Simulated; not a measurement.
# Cr6Rh2, HSE06: a self-consistent calculation at fixed positions

Program: an electronic-structure code (development build), plane waves with its own PAW datasets. The cell is a known structure type with other elements put in, at an estimated volume. It was generated, and needn't be a real material.

## Input

Lengths are in Å, energies in eV and positions fractional. Keys for the starting density, mixing and convergence are left out.

```yaml
crystal:
  lattice:
    - [4.24236755, 0.0, 0.0]
    - [-2.12118428, 3.67399856, 0.0]
    - [0.0, 0.0, 7.67431159]
  atoms:
    - { symbol: Cr, position: [0.3333, 0.6667, 0.583] }
    - { symbol: Cr, position: [0.6666, 0.3333, 0.083] }
    - { symbol: Cr, position: [0.3333, 0.6667, 0.917] }
    - { symbol: Cr, position: [0.6667, 0.3334, 0.417] }
    - { symbol: Cr, position: [0.0, 0.0, 0.25] }
    - { symbol: Cr, position: [0.0, 0.0, 0.75] }
    - { symbol: Rh, position: [0.3333, 0.6667, 0.25] }
    - { symbol: Rh, position: [0.6666, 0.3333, 0.75] }
kpoints:
  mp_grid: { grid: [3, 3, 1], shift: [0, 0, 0] }
magnetization:
  spin_polarized: false
scf:
  occupations: { method: fermi_dirac }
hamiltonian:
  pseudopotentials: { kind: paw }
  xc: hse06
basis:
  ecutwfc: 420
```

## Result

The hybrid ran on the mesh above. Its free energy and density were then corrected to a 5×5×3 mesh, by adding the change that a PBE run showed between the two meshes.

- Free energy: -33056.8303 eV per cell, -4132.1038 eV per atom (its zero depends on the PAW datasets)
- Valence electrons: 118
- k-points at the start of the run: 5
- Spin: not polarised

Electrons near each atom are the smooth valence density's integral over a sphere (radii in Å: Cr 1.40, Rh 1.40). The spheres may overlap, only waves up to 11 Å⁻¹ are summed, and the values aren't ionic charges.

| Atom | Electrons |
|---|---|
| Cr 1 | 13.32 |
| Cr 2 | 13.32 |
| Cr 3 | 13.32 |
| Cr 4 | 13.32 |
| Cr 5 | 13.43 |
| Cr 6 | 13.43 |
| Rh 7 | 16.61 |
| Rh 8 | 16.61 |

Long-wave Fourier components of the smooth valence density, as its integral over the cell times exp(-iG·r), in electrons:

| h k l | d, Å | Re | Im |
|---|---|---|---|
| 0 0 2 | 3.837 | -25.4 | 0.00 |
| 0 1 0 | 3.674 | -12.4 | 0.00 |
| 1 -1 0 | 3.674 | -12.4 | -0.01 |
| 1 0 0 | 3.674 | -12.4 | -0.01 |
| 0 1 1 | 3.314 | 2.80 | 0.00 |
| 0 1 -1 | 3.314 | -2.79 | -0.01 |
| 1 -1 1 | 3.314 | 2.80 | 0.00 |
| 1 -1 -1 | 3.314 | -2.80 | 0.00 |
| 1 0 1 | 3.314 | -2.80 | -0.01 |
| 1 0 -1 | 3.314 | 2.79 | 0.00 |
| 0 1 2 | 2.654 | -16.0 | 0.00 |
| 0 1 -2 | 2.654 | -16.0 | 0.01 |
| 1 -1 2 | 2.654 | -16.0 | 0.00 |
| 1 -1 -2 | 2.654 | -16.0 | 0.00 |

This state isn't known to be the ground state.
